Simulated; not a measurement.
# O2Pa2, revPBE: a self-consistent calculation at fixed positions

Program: an electronic-structure code (development build), plane waves with its own PAW datasets. The cell is strained, with displaced atoms. It was generated, and needn't be a real material.

## Input

Lengths are in Å, energies in eV and positions fractional. Keys for the starting density, mixing and convergence are left out.

```yaml
crystal:
  lattice:
    - [-2.477328, 0.032381, 2.416779]
    - [2.431041, -0.007503, 2.370492]
    - [-0.039885, 5.058384, 0.024878]
  atoms:
    - { symbol: O, position: [0.970679, 0.033756, 0.492233] }
    - { symbol: O, position: [0.598139, 0.4395, 0.063412] }
    - { symbol: Pa, position: [0.996115, 0.981934, 0.032086] }
    - { symbol: Pa, position: [0.519241, 0.46078, 0.487816] }
kpoints:
  mp_grid: { grid: [5, 5, 4], shift: [0.5, 0.0, 0.5] }
magnetization:
  spin_polarized: false
scf:
  occupations: { method: fermi_dirac }
  lower_state_search: "off"
hamiltonian:
  pseudopotentials: { kind: paw }
  xc: revpbe
basis:
  ecutwfc: 420
```

## Result

- Free energy: -28462.5652 eV per cell, -7115.6413 eV per atom (its zero depends on the PAW datasets)
- Energy extrapolated to zero smearing: -28462.4647 eV per cell
- Valence electrons: 38
- k-points at the start of the run: 50
- Spin: not polarised

Electrons near each atom are the smooth valence density's integral over a sphere (radii in Å: O 0.95, Pa 1.40). The spheres may overlap, only waves up to 11 Å⁻¹ are summed, and the values aren't ionic charges.

| Atom | Electrons |
|---|---|
| O 1 | 5.79 |
| O 2 | 5.87 |
| Pa 3 | 10.11 |
| Pa 4 | 10.13 |

Long-wave Fourier components of the smooth valence density, as the integral over the cell of the density times exp(-iG·r), in electrons:

| h k l | d, Å | Re | Im |
|---|---|---|---|
| 0 0 1 | 5.058 | -0.58 | -4.85 |
| 1 0 0 | 3.459 | 0.83 | 4.45 |
| 0 1 0 | 3.394 | 0.38 | -3.48 |
| 1 0 1 | 2.880 | 2.35 | 1.68 |
| 1 0 -1 | 2.831 | 0.00 | 0.46 |
| 0 1 -1 | 2.824 | 1.12 | 0.16 |
| 0 1 1 | 2.813 | -0.20 | 1.73 |
| 0 0 2 | 2.529 | 12.9 | -3.19 |
| 1 -1 0 | 2.454 | 11.4 | -3.07 |
| 1 1 0 | 2.393 | 12.9 | -0.21 |
| 1 -1 1 | 2.221 | -2.54 | -4.93 |
| 1 -1 -1 | 2.194 | -0.19 | -1.84 |
| 1 1 1 | 2.172 | -0.62 | -2.69 |
| 1 1 -1 | 2.155 | -0.16 | 1.44 |

This state isn't known to be the ground state.
